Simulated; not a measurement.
# C3Mo2P2, a composed functional: a self-consistent calculation at fixed positions

Program: an electronic-structure code (development build), plane waves with its own PAW datasets. The cell is a known structure type with other elements put in, at an estimated volume. It was generated, and needn't be a real material.

## Input

Lengths are in Å, energies in eV and positions fractional. Keys for the starting density, mixing and convergence are left out.

```yaml
crystal:
  lattice:
    - [0.0, 3.163979, 0.0]
    - [5.534557, -1.58199, 0.0]
    - [1.986209, 0.0, -5.015817]
  atoms:
    - { symbol: C, position: [0.7501, 0.5002, 0.7278] }
    - { symbol: C, position: [0.2499, 0.4998, 0.2722] }
    - { symbol: C, position: [0.0, 0.0, 0.0] }
    - { symbol: Mo, position: [0.1511, 0.3022, 0.6689] }
    - { symbol: Mo, position: [0.8489, 0.6978, 0.3311] }
    - { symbol: P, position: [0.3902, 0.7804, 0.8301] }
    - { symbol: P, position: [0.6098, 0.2196, 0.1699] }
kpoints:
  mp_grid: { grid: [6, 4, 4], shift: [0.0, 0.5, 0.0] }
magnetization:
  spin_polarized: false
scf:
  occupations: { method: gaussian, width: 0.0366 }
  lower_state_search: "off"
hamiltonian:
  pseudopotentials: { kind: paw }
  xc: { exchange: r2scan, correlation: pbe }
basis:
  ecutwfc: 500
```

## Result

- Free energy: -12197.8696 eV per cell, -1742.5528 eV per atom (its zero depends on the PAW datasets)
- Energy extrapolated to zero smearing: -12197.8680 eV per cell
- Valence electrons: 50
- k-points at the start of the run: 48
- Spin: not polarised

Electrons near each atom are the smooth valence density's integral over a sphere (radii in Å: C 1.06, Mo 1.40, P 1.39). The spheres may overlap, only waves up to 11 Å⁻¹ are summed, and the values aren't ionic charges.

| Atom | Electrons |
|---|---|
| C 1 | 4.04 |
| C 2 | 4.04 |
| C 3 | 3.99 |
| Mo 4 | 13.43 |
| Mo 5 | 13.43 |
| P 6 | 4.20 |
| P 7 | 4.20 |

Long-wave Fourier components of the smooth valence density, as its integral over the cell times exp(-iG·r), in electrons:

| h k l | d, Å | Re | Im |
|---|---|---|---|
| 0 1 0 | 5.146 | -9.28 | 0.00 |
| 0 0 1 | 5.016 | -5.15 | 0.00 |
| 0 1 1 | 4.518 | 20.0 | 0.00 |
| 0 1 -1 | 3.071 | -4.06 | 0.00 |
| 1 -1 0 | 3.024 | 8.85 | 0.00 |
| 1 0 0 | 3.024 | 8.85 | 0.00 |
| 0 2 1 | 2.734 | -2.77 | 0.00 |
| 1 -1 -1 | 2.724 | 4.40 | 0.00 |
| 1 0 1 | 2.724 | 4.41 | 0.00 |
| 0 1 2 | 2.675 | -4.78 | 0.00 |
| 0 2 0 | 2.573 | -6.18 | 0.00 |
| 0 0 2 | 2.508 | -9.33 | 0.00 |
| 1 0 -1 | 2.474 | -8.39 | 0.00 |
| 1 -1 1 | 2.474 | -8.39 | 0.00 |

This state isn't known to be the ground state.
